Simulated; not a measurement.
# CuKNa2F2, PBE0: a self-consistent calculation at fixed positions

Program: an electronic-structure code (development build), plane waves with its own PAW datasets. The cell is a known structure type with other elements put in, then strained and with its atoms displaced. It was generated, and needn't be a real material.

## Input

Lengths are in Å, energies in eV and positions fractional. Keys for the starting density, mixing and convergence are left out.

```yaml
crystal:
  lattice:
    - [0.009609, 4.370849, 0.003897]
    - [4.410103, 0.009609, 0.001664]
    - [2.207761, 2.185325, -5.592902]
  atoms:
    - { symbol: Cu, position: [0.003031, 0.9961, 0.99745], spin: 1.0 }
    - { symbol: K, position: [0.580108, 0.586813, 0.834311] }
    - { symbol: Na, position: [0.267602, 0.774157, 0.45732] }
    - { symbol: Na, position: [0.763094, 0.259672, 0.466754] }
    - { symbol: F, position: [0.839936, 0.828636, 0.32718] }
    - { symbol: F, position: [0.16812, 0.156972, 0.677977] }
kpoints:
  mp_grid: { grid: [3, 3, 2], shift: [0, 0, 0] }
magnetization:
  spin_polarized: true
scf:
  occupations: { method: fermi_dirac, width: 0.0193 }
hamiltonian:
  pseudopotentials: { kind: paw }
  xc: pbe0
basis:
  ecutwfc: 420
```

## Result

The hybrid ran on the mesh above. Its free energy and density were then corrected to a 5×5×3 mesh, by adding the change that a PBE run showed between the two meshes.

- Free energy: -12753.5618 eV per cell, -2125.5936 eV per atom (its zero depends on the PAW datasets)
- Valence electrons: 60
- k-points at the start of the run: 10
- Spin: collinear
- Total spin moment of the cell: about 0.0 μB

Electrons near each atom are the smooth valence density's integral over a sphere (radii in Å: Cu 1.40, K 1.40, Na 1.40, F 0.96). The spheres may overlap, only waves up to 11 Å⁻¹ are summed, and the values aren't ionic charges. The spin moments are the program's own, from other spheres that don't overlap.

| Atom | Electrons | Spin moment, μB |
|---|---|---|
| Cu 1 | 19.05 | 0.02 |
| K 2 | 7.92 | 0.01 |
| Na 3 | 8.36 | 0.00 |
| Na 4 | 8.34 | 0.00 |
| F 5 | 6.78 | 0.01 |
| F 6 | 6.77 | 0.01 |

Long-wave Fourier components of the smooth valence density, as its integral over the cell times exp(-iG·r), in electrons:

| h k l | d, Å | Re | Im |
|---|---|---|---|
| 0 0 1 | 5.596 | -0.17 | 2.73 |
| 0 1 0 | 4.104 | 17.9 | 3.83 |
| 0 1 1 | 4.102 | 17.1 | -2.13 |
| 1 0 0 | 4.074 | 16.9 | 2.54 |
| 1 0 1 | 4.069 | 17.2 | -3.51 |
| 1 1 1 | 3.111 | 17.7 | -0.16 |
| 1 -1 0 | 3.098 | 17.6 | -1.35 |
| 0 1 -1 | 2.849 | 2.80 | 4.52 |
| 0 1 2 | 2.847 | 3.27 | -4.12 |
| 1 0 -1 | 2.840 | 4.02 | 4.13 |
| 1 0 2 | 2.835 | 4.23 | -3.69 |
| 0 0 2 | 2.798 | 17.2 | 10.7 |
| 1 1 0 | 2.721 | 23.7 | -6.55 |
| 1 1 2 | 2.717 | 23.9 | 7.96 |

This state isn't known to be the ground state.
